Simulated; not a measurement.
# BTmRh3, a composed functional +U: a self-consistent calculation at fixed positions

Program: an electronic-structure code (development build), plane waves with its own PAW datasets. The cell matches entry 1511317 of the Crystallography Open Database, at 1.017 times its volume per atom.

## Input

Lengths are in Å, energies in eV and positions fractional. Keys for the starting density, mixing and convergence are left out.

```yaml
crystal:
  lattice:
    - [4.16855241, 0.0, 0.0]
    - [0.0, 4.16855241, 0.0]
    - [0.0, 0.0, 4.16855241]
  atoms:
    - { symbol: B, position: [0.5, 0.5, 0.5] }
    - { symbol: Tm, position: [0.0, 0.0, 0.0] }
    - { symbol: Rh, position: [0.0, 0.5, 0.5] }
    - { symbol: Rh, position: [0.5, 0.0, 0.5] }
    - { symbol: Rh, position: [0.5, 0.5, 0.0] }
kpoints:
  mp_grid: { grid: [4, 4, 4], shift: [0.0, 0.0, 0.0] }
magnetization:
  spin_polarized: false
scf:
  occupations: { method: fermi_dirac }
hamiltonian:
  pseudopotentials: { kind: paw }
  xc:
    exchange: { pbe: { weight: 1.0, kappa: 0.853, mu: 0.178 } }
    correlation: pbe
  hubbard:
    projectors: all-electron-ortho-atomic
    sites:
      - { species: Rh, l: d, u_eff: 3.69 }
      - { species: Tm, l: f, u_eff: 5.2 }
basis:
  ecutwfc: 420
```

## Result

- Free energy: -32123.6098 eV per cell, -6424.7220 eV per atom (its zero depends on the PAW datasets)
- Energy extrapolated to zero smearing: -32123.5162 eV per cell
- Valence electrons: 77
- k-points at the start of the run: 36 (the crystal's symmetry wasn't imposed)
- Spin: not polarised

Electrons near each atom are the smooth valence density's integral over a sphere (radii in Å: B 1.15, Tm 1.40, Rh 1.40). The spheres may overlap, only waves up to 11 Å⁻¹ are summed, and the values aren't ionic charges.

| Atom | Electrons |
|---|---|
| B 1 | 3.46 |
| Tm 2 | 20.91 |
| Rh 3 | 16.54 |
| Rh 4 | 16.54 |
| Rh 5 | 16.54 |

Eigenvalues of the Hubbard occupation matrices (for one spin):

- Tm 2 4f: 0.19 1.00 1.00 1.00 1.00 1.00 1.00
- Rh 3 4d: 0.76 0.76 0.84 0.88 0.95
- Rh 4 4d: 0.77 0.77 0.84 0.88 0.94
- Rh 5 4d: 0.77 0.77 0.84 0.88 0.94

Long-wave Fourier components of the smooth valence density, as its integral over the cell times exp(-iG·r), in electrons:

| h k l | d, Å | Re | Im |
|---|---|---|---|
| 0 0 1 | 4.169 | 3.14 | 0.00 |
| 0 1 0 | 4.169 | 3.14 | 0.00 |
| 1 0 0 | 4.169 | 3.14 | 0.00 |
| 0 1 1 | 2.948 | 6.17 | 0.00 |
| 0 1 -1 | 2.948 | 6.17 | 0.00 |
| 1 0 1 | 2.948 | 6.17 | 0.00 |
| 1 0 -1 | 2.948 | 6.17 | 0.00 |
| 1 1 0 | 2.948 | 6.17 | 0.00 |
| 1 -1 0 | 2.948 | 6.17 | 0.00 |
| 1 1 1 | 2.407 | 38.5 | 0.00 |
| 1 1 -1 | 2.407 | 38.5 | 0.00 |
| 1 -1 1 | 2.407 | 38.5 | 0.00 |
| 1 -1 -1 | 2.407 | 38.5 | 0.00 |
| 0 0 2 | 2.084 | 33.8 | 0.00 |

This state isn't known to be the ground state.
